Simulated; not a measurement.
# BaTiO3, a composed functional: a self-consistent calculation at fixed positions

Program: an electronic-structure code (development build), plane waves with its own PAW datasets. The cell matches entry 9014273 of the Crystallography Open Database, at 0.984 times its volume per atom.

## Input

Lengths are in Å, energies in eV and positions fractional. Keys for the starting density, mixing and convergence are left out.

```yaml
crystal:
  lattice:
    - [3.9640297, 0.0, 0.0]
    - [0.0, 3.9640297, 0.0]
    - [0.0, 0.0, 4.00380922]
  atoms:
    - { symbol: Ba, position: [0.0, 0.0, 0.0] }
    - { symbol: Ti, position: [0.5, 0.5, 0.265] }
    - { symbol: O, position: [0.5, 0.5, 0.977] }
    - { symbol: O, position: [0.5, 0.0, 0.236] }
    - { symbol: O, position: [0.0, 0.5, 0.236] }
kpoints:
  mp_grid: { grid: [5, 5, 5], shift: [0.0, 0.0, 0.0] }
magnetization:
  spin_polarized: false
scf:
  occupations: { method: fermi_dirac, width: 0.0152 }
  lower_state_search: "off"
hamiltonian:
  pseudopotentials: { kind: paw }
  xc: { exchange: r2scan, correlation: pbe }
basis:
  ecutwfc: 500
```

## Result

- Free energy: -10164.6299 eV per cell, -2032.9260 eV per atom (its zero depends on the PAW datasets)
- Energy extrapolated to zero smearing: -10164.6299 eV per cell
- Valence electrons: 40
- k-points at the start of the run: 18
- Spin: not polarised

Electrons near each atom are the smooth valence density's integral over a sphere (radii in Å: Ba 1.40, Ti 1.40, O 0.95). The spheres may overlap, only waves up to 11 Å⁻¹ are summed, and the values aren't ionic charges.

| Atom | Electrons |
|---|---|
| Ba 1 | 8.00 |
| Ti 2 | 15.56 |
| O 3 | 7.43 |
| O 4 | 5.96 |
| O 5 | 5.96 |

Long-wave Fourier components of the smooth valence density, as its integral over the cell times exp(-iG·r), in electrons:

| h k l | d, Å | Re | Im |
|---|---|---|---|
| 0 0 1 | 4.004 | 10.4 | -18.5 |
| 0 1 0 | 3.964 | -8.51 | 0.00 |
| 1 0 0 | 3.964 | -8.51 | 0.00 |
| 0 1 1 | 2.817 | -0.42 | 6.48 |
| 0 1 -1 | 2.817 | -0.42 | -6.48 |
| 1 0 1 | 2.817 | -0.42 | 6.48 |
| 1 0 -1 | 2.817 | -0.42 | -6.48 |
| 1 1 0 | 2.803 | 5.56 | 0.00 |
| 1 -1 0 | 2.803 | 5.56 | 0.00 |
| 1 1 1 | 2.296 | 4.13 | 2.07 |
| 1 1 -1 | 2.296 | 4.13 | -2.07 |
| 1 -1 1 | 2.296 | 4.13 | 2.07 |
| 1 -1 -1 | 2.296 | 4.13 | -2.07 |
| 0 0 2 | 2.002 | -6.90 | 0.96 |

This state isn't known to be the ground state.
